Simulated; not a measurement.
# InN2TmY2Sb2Pt2, PBE: a self-consistent calculation at fixed positions

Program: an electronic-structure code (development build), plane waves with its own PAW datasets. The cell is a stack of two films. It was generated, and needn't be a real material.

## Input

Lengths are in Å, energies in eV and positions fractional. Keys for the starting density, mixing and convergence are left out.

```yaml
crystal:
  lattice:
    - [4.612007, -0.002036, -0.0029]
    - [2.307767, -3.995071, -0.002536]
    - [-0.00791, 0.00342, 12.592222]
  atoms:
    - { symbol: In, position: [0.16373, 0.189558, 0.033934] }
    - { symbol: "N", position: [0.489235, 0.598452, 0.133072] }
    - { symbol: "N", position: [0.115565, 0.247427, 0.238544] }
    - { symbol: Tm, position: [0.830496, 0.919157, 0.18238] }
    - { symbol: "Y", position: [0.941448, 0.3025, 0.57442] }
    - { symbol: "Y", position: [0.301863, 0.707991, 0.874472] }
    - { symbol: Sb, position: [0.318155, 0.650898, 0.414829] }
    - { symbol: Sb, position: [0.641203, 0.046553, 0.731012] }
    - { symbol: Pt, position: [0.644475, 0.985738, 0.484188] }
    - { symbol: Pt, position: [0.097832, 0.305949, 0.802102] }
kpoints:
  mp_grid: { grid: [5, 5, 2], shift: [0.0, 0.0, 0.5] }
magnetization:
  spin_polarized: false
scf:
  occupations: { method: fermi_dirac }
  lower_state_search: "off"
hamiltonian:
  pseudopotentials: { kind: paw }
  xc: pbe
basis:
  ecutwfc: 420
```

## Result

- Free energy: -64989.8717 eV per cell, -6498.9872 eV per atom (its zero depends on the PAW datasets)
- Energy extrapolated to zero smearing: -64989.6005 eV per cell
- Valence electrons: 134
- k-points at the start of the run: 25
- Spin: not polarised

Electrons near each atom are the smooth valence density's integral over a sphere (radii in Å: In 1.40, N 1.02, Tm 1.40, Y 1.40, Sb 1.40, Pt 1.40). The spheres may overlap, only waves up to 11 Å⁻¹ are summed, and the values aren't ionic charges.

| Atom | Electrons |
|---|---|
| In 1 | 11.43 |
| N 2 | 4.36 |
| N 3 | 4.36 |
| Tm 4 | 20.66 |
| Y 5 | 8.95 |
| Y 6 | 9.08 |
| Sb 7 | 13.02 |
| Sb 8 | 13.38 |
| Pt 9 | 17.02 |
| Pt 10 | 17.34 |

Long-wave Fourier components of the smooth valence density, as its integral over the cell times exp(-iG·r), in electrons:

| h k l | d, Å | Re | Im |
|---|---|---|---|
| 0 0 1 | 12.592 | -2.81 | 2.26 |
| 0 0 2 | 6.296 | -6.66 | -2.44 |
| 0 0 3 | 4.197 | -41.0 | -19.8 |
| 1 1 0 | 3.996 | -11.5 | 12.4 |
| 0 1 0 | 3.994 | 24.8 | -7.29 |
| 1 0 0 | 3.993 | 8.15 | 2.14 |
| 1 1 -1 | 3.810 | -14.3 | 1.96 |
| 0 1 -1 | 3.808 | -23.4 | 1.61 |
| 1 1 1 | 3.807 | 10.8 | -23.1 |
| 1 0 -1 | 3.807 | 6.37 | -12.6 |
| 0 1 1 | 3.807 | 19.0 | -12.3 |
| 1 0 1 | 3.805 | 22.7 | -14.6 |
| 1 1 -2 | 3.376 | -0.52 | -18.0 |
| 0 1 -2 | 3.373 | 2.09 | 20.8 |

This state isn't known to be the ground state.
